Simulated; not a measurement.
# Ga6Hf4, PBE: a self-consistent calculation at fixed positions

Program: an electronic-structure code (development build), plane waves with its own PAW datasets. The cell matches entry 1522706 of the Crystallography Open Database, at 1.038 times its volume per atom.

## Input

Lengths are in Å, energies in eV and positions fractional. Keys for the starting density, mixing and convergence are left out.

```yaml
crystal:
  lattice:
    - [-4.759752, 0.0, 2.770194]
    - [4.759752, 0.0, 2.770194]
    - [0.0, 6.900173, 2.770194]
  atoms:
    - { symbol: Ga, position: [0.62, 0.62, 0.0] }
    - { symbol: Ga, position: [0.37, 0.87, 0.5] }
    - { symbol: Hf, position: [0.767, 0.125, 0.108] }
    - { symbol: Hf, position: [0.233, 0.875, 0.892] }
    - { symbol: Hf, position: [0.875, 0.017, 0.608] }
    - { symbol: Hf, position: [0.625, 0.483, 0.392] }
    - { symbol: Ga, position: [0.195, 0.565, 0.24] }
    - { symbol: Ga, position: [0.805, 0.435, 0.76] }
    - { symbol: Ga, position: [0.315, 0.445, 0.74] }
    - { symbol: Ga, position: [0.185, 0.055, 0.26] }
kpoints:
  mp_grid: { grid: [4, 4, 3], shift: [0.5, 0.5, 0.0] }
magnetization:
  spin_polarized: false
scf:
  occupations: { method: fermi_dirac }
  lower_state_search: "off"
hamiltonian:
  pseudopotentials: { kind: paw }
  xc: pbe
basis:
  ecutwfc: 420
```

## Result

- Free energy: -85587.9718 eV per cell, -8558.7972 eV per atom (its zero depends on the PAW datasets)
- Energy extrapolated to zero smearing: -85587.8880 eV per cell
- Valence electrons: 182
- k-points at the start of the run: 16
- Spin: not polarised

Electrons near each atom are the smooth valence density's integral over a sphere (radii in Å: Ga 1.40, Hf 1.40). The spheres may overlap, only waves up to 11 Å⁻¹ are summed, and the values aren't ionic charges.

| Atom | Electrons |
|---|---|
| Ga 1 | 12.29 |
| Ga 2 | 12.29 |
| Hf 3 | 23.90 |
| Hf 4 | 23.91 |
| Hf 5 | 23.90 |
| Hf 6 | 23.91 |
| Ga 7 | 12.30 |
| Ga 8 | 12.29 |
| Ga 9 | 12.30 |
| Ga 10 | 12.29 |

Long-wave Fourier components of the smooth valence density, as its integral over the cell times exp(-iG·r), in electrons:

| h k l | d, Å | Re | Im |
|---|---|---|---|
| 0 1 0 | 4.524 | 9.79 | 3.44 |
| 0 1 1 | 4.524 | -3.44 | 9.79 |
| 1 0 0 | 4.524 | -3.44 | 9.79 |
| 1 0 1 | 4.524 | 9.79 | 3.44 |
| 1 -1 1 | 3.918 | -20.6 | 0.00 |
| 1 -1 -1 | 3.918 | -20.6 | 0.00 |
| 0 0 2 | 3.450 | -3.25 | 0.00 |
| 0 1 -1 | 3.317 | 14.5 | -1.95 |
| 1 0 -1 | 3.317 | -1.95 | -14.5 |
| 0 1 2 | 3.317 | -1.95 | -14.5 |
| 1 0 2 | 3.317 | 14.5 | -1.95 |
| 1 -1 2 | 2.793 | 53.3 | 0.00 |
| 1 -1 -2 | 2.793 | -53.3 | 0.00 |
| 1 -2 0 | 2.700 | -28.3 | 19.6 |

This state isn't known to be the ground state.
